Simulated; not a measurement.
# Sc3Ag3Sn3, r2SCAN: a self-consistent calculation at fixed positions

Program: an electronic-structure code (development build), plane waves with its own PAW datasets. The cell is strained, with displaced atoms. It was generated, and needn't be a real material.

## Input

Lengths are in Å, energies in eV and positions fractional. Keys for the starting density, mixing and convergence are left out.

```yaml
crystal:
  lattice:
    - [3.530536, 6.149905, -0.008552]
    - [-3.540448, 6.155627, 0.006909]
    - [-0.009473, -0.000581, 4.331119]
  atoms:
    - { symbol: Sc, position: [0.590642, 0.454225, 0.512875] }
    - { symbol: Sc, position: [0.420776, 0.994929, 0.472892] }
    - { symbol: Sc, position: [0.970924, 0.517642, 0.54697] }
    - { symbol: Ag, position: [0.250028, 0.730355, 0.003171] }
    - { symbol: Ag, position: [0.768625, 0.006036, 0.994267] }
    - { symbol: Ag, position: [0.010681, 0.217455, 0.047789] }
    - { symbol: Sn, position: [0.669954, 0.656313, 0.091759] }
    - { symbol: Sn, position: [0.319262, 0.342274, 0.95168] }
    - { symbol: Sn, position: [0.001184, 0.987308, 0.451566] }
kpoints:
  mp_grid: { grid: [3, 3, 4], shift: [0.5, 0.0, 0.0] }
magnetization:
  spin_polarized: false
scf:
  occupations: { method: fermi_dirac }
  lower_state_search: "off"
hamiltonian:
  pseudopotentials: { kind: paw }
  xc: r2scan
basis:
  ecutwfc: 500
```

## Result

- Free energy: -47351.2699 eV per cell, -5261.2522 eV per atom (its zero depends on the PAW datasets)
- Energy extrapolated to zero smearing: -47351.2300 eV per cell
- Valence electrons: 132
- k-points at the start of the run: 19
- Spin: not polarised

Electrons near each atom are the smooth valence density's integral over a sphere (radii in Å: Sc 1.40, Ag 1.40, Sn 1.40). The spheres may overlap, only waves up to 11 Å⁻¹ are summed, and the values aren't ionic charges.

| Atom | Electrons |
|---|---|
| Sc 1 | 9.54 |
| Sc 2 | 9.42 |
| Sc 3 | 9.55 |
| Ag 4 | 18.27 |
| Ag 5 | 18.21 |
| Ag 6 | 18.37 |
| Sn 7 | 12.66 |
| Sn 8 | 12.51 |
| Sn 9 | 12.57 |

Long-wave Fourier components of the smooth valence density, as the integral over the cell of the density times exp(-iG·r), in electrons:

| h k l | d, Å | Re | Im |
|---|---|---|---|
| 1 1 0 | 6.153 | 13.6 | -5.52 |
| 0 1 0 | 6.135 | 8.20 | -0.85 |
| 1 0 0 | 6.127 | 13.3 | 0.56 |
| 0 0 1 | 4.331 | 30.7 | -8.46 |
| 1 2 0 | 3.551 | 7.97 | 21.0 |
| 2 1 0 | 3.546 | 9.24 | -12.6 |
| 0 1 1 | 3.544 | 6.56 | -5.97 |
| 1 0 -1 | 3.543 | -0.64 | -0.94 |
| 1 1 -1 | 3.542 | 18.4 | 11.6 |
| 1 1 1 | 3.541 | -4.83 | 5.24 |
| 1 -1 0 | 3.535 | 10.3 | 18.4 |
| 0 1 -1 | 3.532 | 0.52 | 5.29 |
| 1 0 1 | 3.530 | 8.71 | -6.81 |
| 2 2 0 | 3.076 | 2.34 | 7.23 |

This state isn't known to be the ground state.
